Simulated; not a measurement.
# Sn3Yb, PBE: a self-consistent calculation at fixed positions

Program: an electronic-structure code (development build), plane waves with its own PAW datasets. The cell is a known structure type with other elements put in, at an estimated volume. It was generated, and needn't be a real material.

## Input

Lengths are in Å, energies in eV and positions fractional. Keys for the starting density, mixing and convergence are left out.

```yaml
crystal:
  lattice:
    - [4.620056, 0.0, 0.0]
    - [0.0, 4.620056, 0.0]
    - [0.0, 0.0, 4.620056]
  atoms:
    - { symbol: Sn, position: [0.0, 0.5, 0.5] }
    - { symbol: Sn, position: [0.5, 0.0, 0.5] }
    - { symbol: Sn, position: [0.5, 0.5, 0.0] }
    - { symbol: Yb, position: [0.0, 0.0, 0.0] }
kpoints:
  mp_grid: { grid: [4, 4, 4], shift: [0.5, 0.5, 0.5] }
magnetization:
  spin_polarized: false
scf:
  occupations: { method: methfessel_paxton, width: 0.057 }
  lower_state_search: "off"
hamiltonian:
  pseudopotentials: { kind: paw }
  xc: pbe
basis:
  ecutwfc: 420
```

## Result

- Free energy: -31869.3002 eV per cell, -7967.3251 eV per atom (its zero depends on the PAW datasets)
- Energy extrapolated to zero smearing: -31869.2992 eV per cell
- Valence electrons: 66
- k-points at the start of the run: 4
- Spin: not polarised

Electrons near each atom are the smooth valence density's integral over a sphere (radii in Å: Sn 1.40, Yb 1.40). The spheres may overlap, only waves up to 11 Å⁻¹ are summed, and the values aren't ionic charges.

| Atom | Electrons |
|---|---|
| Sn 1 | 12.26 |
| Sn 2 | 12.26 |
| Sn 3 | 12.26 |
| Yb 4 | 22.10 |

Long-wave Fourier components of the smooth valence density, as its integral over the cell times exp(-iG·r), in electrons:

| h k l | d, Å | Re | Im |
|---|---|---|---|
| 0 0 1 | 4.620 | 9.14 | 0.00 |
| 0 1 0 | 4.620 | 9.14 | 0.00 |
| 1 0 0 | 4.620 | 9.14 | 0.00 |
| 0 1 1 | 3.267 | 8.44 | 0.00 |
| 0 1 -1 | 3.267 | 8.44 | 0.00 |
| 1 0 1 | 3.267 | 8.44 | 0.00 |
| 1 0 -1 | 3.267 | 8.44 | 0.00 |
| 1 1 0 | 3.267 | 8.44 | 0.00 |
| 1 -1 0 | 3.267 | 8.44 | 0.00 |
| 1 1 1 | 2.667 | 37.1 | 0.00 |
| 1 1 -1 | 2.667 | 37.1 | 0.00 |
| 1 -1 1 | 2.667 | 37.1 | 0.00 |
| 1 -1 -1 | 2.667 | 37.1 | 0.00 |
| 0 0 2 | 2.310 | 32.3 | 0.00 |

This state isn't known to be the ground state.
